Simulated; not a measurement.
# Ca3Ho3Be3, PBE: a self-consistent calculation at fixed positions

Program: an electronic-structure code (development build), plane waves with its own PAW datasets. The cell is a known structure type with other elements put in, at an estimated volume. It was generated, and needn't be a real material.

## Input

Lengths are in Å, energies in eV and positions fractional. Keys for the starting density, mixing and convergence are left out.

```yaml
crystal:
  lattice:
    - [2.387247, 4.134829, 0.0]
    - [-2.387247, 4.134829, 0.0]
    - [0.0, 0.0, 10.63687]
  atoms:
    - { symbol: Ca, position: [0.0, 0.0, 0.3342] }
    - { symbol: Ca, position: [0.0, 0.0, 0.6658] }
    - { symbol: Ca, position: [0.0, 0.0, 0.0] }
    - { symbol: Ho, position: [0.6667, 0.6666, 0.208] }
    - { symbol: Ho, position: [0.6666, 0.6667, 0.792] }
    - { symbol: Ho, position: [0.3333, 0.3334, 0.5] }
    - { symbol: Be, position: [0.3333, 0.3334, 0.1533] }
    - { symbol: Be, position: [0.3334, 0.3333, 0.8467] }
    - { symbol: Be, position: [0.6667, 0.6666, 0.5] }
kpoints:
  mp_grid: { grid: [4, 4, 2], shift: [0.0, 0.0, 0.5] }
magnetization:
  spin_polarized: false
scf:
  occupations: { method: fermi_dirac, width: 0.1232 }
  lower_state_search: "off"
hamiltonian:
  pseudopotentials: { kind: paw }
  xc: pbe
basis:
  ecutwfc: 420
```

## Result

- Free energy: -39676.9849 eV per cell, -4408.5539 eV per atom (its zero depends on the PAW datasets)
- Energy extrapolated to zero smearing: -39675.6164 eV per cell
- Valence electrons: 99
- k-points at the start of the run: 16
- Spin: not polarised

Electrons near each atom are the smooth valence density's integral over a sphere (radii in Å: Ca 1.40, Ho 1.40, Be 1.31). The spheres may overlap, only waves up to 11 Å⁻¹ are summed, and the values aren't ionic charges.

| Atom | Electrons |
|---|---|
| Ca 1 | 8.61 |
| Ca 2 | 8.61 |
| Ca 3 | 8.46 |
| Ho 4 | 19.03 |
| Ho 5 | 19.03 |
| Ho 6 | 19.01 |
| Be 7 | 1.56 |
| Be 8 | 1.56 |
| Be 9 | 1.72 |

Long-wave Fourier components of the smooth valence density, as its integral over the cell times exp(-iG·r), in electrons:

| h k l | d, Å | Re | Im |
|---|---|---|---|
| 0 0 1 | 10.637 | -9.47 | 0.00 |
| 0 0 2 | 5.318 | -12.4 | 0.00 |
| 0 1 0 | 4.135 | -4.86 | 13.1 |
| 1 0 0 | 4.135 | -4.85 | 13.1 |
| 1 1 0 | 4.135 | -4.84 | -13.1 |
| 0 1 1 | 3.854 | 3.66 | 18.7 |
| 0 1 -1 | 3.854 | 3.67 | 18.7 |
| 1 0 1 | 3.854 | 3.66 | 18.7 |
| 1 0 -1 | 3.854 | 3.65 | 18.7 |
| 1 1 1 | 3.854 | 3.66 | -18.7 |
| 1 1 -1 | 3.854 | 3.66 | -18.7 |
| 0 0 3 | 3.546 | -20.1 | 0.00 |
| 0 1 2 | 3.264 | 5.23 | -32.7 |
| 0 1 -2 | 3.264 | 5.23 | -32.7 |

This state isn't known to be the ground state.
